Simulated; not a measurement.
# Ba2Ag2Bi2, HSE06: a self-consistent calculation at fixed positions

Program: an electronic-structure code (development build), plane waves with its own PAW datasets. The cell is strained, with displaced atoms. It was generated, and needn't be a real material.

## Input

Lengths are in Å, energies in eV and positions fractional. Keys for the starting density, mixing and convergence are left out.

```yaml
crystal:
  lattice:
    - [4.854763, -0.018554, 0.040281]
    - [-2.443449, 4.278394, -0.033946]
    - [0.074372, -0.029433, 9.087397]
  atoms:
    - { symbol: Ba, position: [0.042294, 0.032363, 0.012213] }
    - { symbol: Ba, position: [0.954521, 0.910036, 0.538932] }
    - { symbol: Ag, position: [0.264502, 0.61473, 0.235923] }
    - { symbol: Ag, position: [0.649893, 0.400311, 0.717412] }
    - { symbol: Bi, position: [0.313711, 0.631407, 0.708476] }
    - { symbol: Bi, position: [0.656809, 0.282869, 0.248487] }
kpoints:
  mp_grid: { grid: [3, 3, 1], shift: [0, 0, 0] }
magnetization:
  spin_polarized: false
scf:
  occupations: { method: fermi_dirac }
hamiltonian:
  pseudopotentials: { kind: paw }
  xc: hse06
basis:
  ecutwfc: 420
```

## Result

The hybrid ran on the mesh above. Its free energy and density were then corrected to a 4×4×2 mesh, by adding the change that a PBE run showed between the two meshes.

- Free energy: -51899.1432 eV per cell, -8649.8572 eV per atom (its zero depends on the PAW datasets)
- Valence electrons: 88
- k-points at the start of the run: 5
- Spin: not polarised

Electrons near each atom are the smooth valence density's integral over a sphere (radii in Å: Ba 1.40, Ag 1.40, Bi 1.40). The spheres may overlap, only waves up to 11 Å⁻¹ are summed, and the values aren't ionic charges.

| Atom | Electrons |
|---|---|
| Ba 1 | 7.36 |
| Ba 2 | 7.47 |
| Ag 3 | 18.16 |
| Ag 4 | 18.33 |
| Bi 5 | 13.19 |
| Bi 6 | 13.04 |

Long-wave Fourier components of the smooth valence density, as the integral over the cell of the density times exp(-iG·r), in electrons:

| h k l | d, Å | Re | Im |
|---|---|---|---|
| 0 0 1 | 9.086 | -5.34 | 0.60 |
| 0 0 2 | 4.543 | -39.6 | -18.6 |
| 0 1 0 | 4.269 | -23.4 | 0.37 |
| 1 -1 0 | 4.234 | -10.2 | -2.65 |
| 1 0 0 | 4.206 | -9.91 | -3.70 |
| 0 1 -1 | 3.873 | 3.63 | 1.54 |
| 1 -1 1 | 3.863 | 11.0 | 15.1 |
| 0 1 1 | 3.854 | 4.29 | -7.49 |
| 1 0 1 | 3.833 | -6.63 | -8.43 |
| 1 -1 -1 | 3.812 | -10.1 | -9.78 |
| 1 0 -1 | 3.801 | 12.1 | 0.70 |
| 1 -1 2 | 3.125 | 22.7 | 0.77 |
| 0 1 -2 | 3.121 | 29.9 | -4.41 |
| 1 0 2 | 3.104 | 20.6 | 5.60 |

This state isn't known to be the ground state.
